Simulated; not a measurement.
# Y4In2Ge4, PBE0: a self-consistent calculation at fixed positions

Program: an electronic-structure code (development build), plane waves with its own PAW datasets. The cell is a known structure type with other elements put in, at an estimated volume. It was generated, and needn't be a real material.

## Input

Lengths are in Å, energies in eV and positions fractional. Keys for the starting density, mixing and convergence are left out.

```yaml
crystal:
  lattice:
    - [7.277365, 0.0, 0.0]
    - [0.0, 7.277365, 0.0]
    - [0.0, 0.0, 4.172254]
  atoms:
    - { symbol: "Y", position: [0.17773, 0.67773, 0.5] }
    - { symbol: "Y", position: [0.32227, 0.17773, 0.5] }
    - { symbol: "Y", position: [0.82227, 0.32227, 0.5] }
    - { symbol: "Y", position: [0.67773, 0.82227, 0.5] }
    - { symbol: In, position: [0.0, 0.0, 0.0] }
    - { symbol: In, position: [0.5, 0.5, 0.0] }
    - { symbol: Ge, position: [0.37749, 0.87749, 0.0] }
    - { symbol: Ge, position: [0.12251, 0.37749, 0.0] }
    - { symbol: Ge, position: [0.62251, 0.12251, 0.0] }
    - { symbol: Ge, position: [0.87749, 0.62251, 0.0] }
kpoints:
  mp_grid: { grid: [2, 2, 3], shift: [0, 0, 0] }
magnetization:
  spin_polarized: false
scf:
  occupations: { method: fermi_dirac, width: 0.0421 }
hamiltonian:
  pseudopotentials: { kind: paw }
  xc: pbe0
basis:
  ecutwfc: 420
```

## Result

The hybrid ran on the mesh above. Its free energy and density were then corrected to a 3×3×4 mesh, by adding the change that a PBE run showed between the two meshes.

- Free energy: -43796.6944 eV per cell, -4379.6694 eV per atom (its zero depends on the PAW datasets)
- Valence electrons: 126
- k-points at the start of the run: 6
- Spin: not polarised

Electrons near each atom are the smooth valence density's integral over a sphere (radii in Å: Y 1.40, In 1.40, Ge 1.40). The spheres may overlap, only waves up to 11 Å⁻¹ are summed, and the values aren't ionic charges.

| Atom | Electrons |
|---|---|
| Y 1 | 8.86 |
| Y 2 | 8.86 |
| Y 3 | 8.86 |
| Y 4 | 8.86 |
| In 5 | 11.44 |
| In 6 | 11.44 |
| Ge 7 | 13.16 |
| Ge 8 | 13.16 |
| Ge 9 | 13.16 |
| Ge 10 | 13.16 |

Long-wave Fourier components of the smooth valence density, as its integral over the cell times exp(-iG·r), in electrons:

| h k l | d, Å | Re | Im |
|---|---|---|---|
| 1 1 0 | 5.146 | -10.3 | 0.00 |
| 1 -1 0 | 5.146 | -10.3 | 0.00 |
| 0 0 1 | 4.172 | 35.9 | 0.00 |
| 0 2 0 | 3.639 | 3.24 | 0.00 |
| 2 0 0 | 3.639 | 3.24 | 0.00 |
| 1 2 0 | 3.255 | 12.3 | 0.00 |
| 1 -2 0 | 3.255 | -12.3 | 0.00 |
| 2 1 0 | 3.255 | -12.3 | 0.00 |
| 2 -1 0 | 3.255 | 12.3 | 0.00 |
| 1 1 1 | 3.241 | -0.36 | 0.00 |
| 1 1 -1 | 3.241 | -0.36 | 0.00 |
| 1 -1 1 | 3.241 | -0.36 | 0.00 |
| 1 -1 -1 | 3.241 | -0.36 | 0.00 |
| 0 2 1 | 2.742 | 26.4 | 0.00 |

This state isn't known to be the ground state.
